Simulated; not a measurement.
# SnRuS4Cu2, r2SCAN with spin-orbit coupling: a self-consistent calculation at fixed positions

Program: an electronic-structure code (development build), plane waves with its own PAW datasets. The cell is a known structure type with other elements put in, then strained and with its atoms displaced. It was generated, and needn't be a real material.

## Input

Lengths are in Å, energies in eV and positions fractional. Keys for the starting density, mixing and convergence are left out.

```yaml
crystal:
  lattice:
    - [0.17381, 5.278795, 0.128724]
    - [5.287523, 0.17381, -0.008006]
    - [2.738671, 2.597605, -5.411976]
  atoms:
    - { symbol: Sn, position: [0.503952, 0.502562, 0.993154] }
    - { symbol: Ru, position: [0.945231, 0.000431, 0.017264] }
    - { symbol: S, position: [0.360689, 0.380584, 0.751795] }
    - { symbol: S, position: [0.585046, 0.140817, 0.257992] }
    - { symbol: S, position: [0.862832, 0.880873, 0.750435] }
    - { symbol: S, position: [0.148034, 0.662628, 0.22613] }
    - { symbol: Cu, position: [0.747484, 0.268534, 0.484376] }
    - { symbol: Cu, position: [0.275036, 0.743137, 0.503507] }
kpoints:
  mp_grid: { grid: [4, 4, 4], shift: [0.0, 0.5, 0.5] }
magnetization:
  noncollinear: true
  spin_orbit: true
scf:
  occupations: { method: fermi_dirac }
hamiltonian:
  pseudopotentials: { kind: paw_fr }
  xc: r2scan
basis:
  ecutwfc: 500
```

## Result

- Free energy: -28793.8220 eV per cell, -3599.2277 eV per atom (its zero depends on the PAW datasets)
- Energy extrapolated to zero smearing: -28793.7401 eV per cell
- Valence electrons: 92
- k-points at the start of the run: 32
- Spin: spinor wavefunctions, with every site's spin moment under 0.01 μB

Electrons near each atom are the smooth valence density's integral over a sphere (radii in Å: Sn 1.40, Ru 1.40, S 1.32, Cu 1.40). The spheres may overlap, only waves up to 11 Å⁻¹ are summed, and the values aren't ionic charges.

| Atom | Electrons |
|---|---|
| Sn 1 | 12.82 |
| Ru 2 | 15.29 |
| S 3 | 5.63 |
| S 4 | 5.83 |
| S 5 | 5.57 |
| S 6 | 5.62 |
| Cu 7 | 18.57 |
| Cu 8 | 18.86 |

Long-wave Fourier components of the smooth valence density, as its integral over the cell times exp(-iG·r), in electrons:

| h k l | d, Å | Re | Im |
|---|---|---|---|
| 0 0 1 | 5.468 | -9.18 | -2.21 |
| 1 0 0 | 4.836 | -2.71 | 3.51 |
| 0 1 1 | 4.764 | 2.49 | -1.49 |
| 0 1 0 | 4.744 | -0.14 | 0.59 |
| 1 0 1 | 4.658 | 6.01 | 3.15 |
| 1 1 1 | 3.857 | -11.0 | 4.17 |
| 1 -1 0 | 3.611 | -11.0 | 4.09 |
| 1 1 0 | 3.199 | 48.2 | 11.3 |
| 1 1 2 | 3.106 | 47.7 | -10.5 |
| 1 0 -1 | 3.067 | 2.48 | 3.60 |
| 1 -1 -1 | 3.065 | 47.8 | -8.85 |
| 0 1 2 | 3.007 | 3.12 | -2.19 |
| 0 1 -1 | 2.992 | 5.13 | 1.96 |
| 1 -1 1 | 2.964 | 43.6 | 12.6 |

A later search on this cell and these settings reached a lower state, so the state above isn't the ground state.
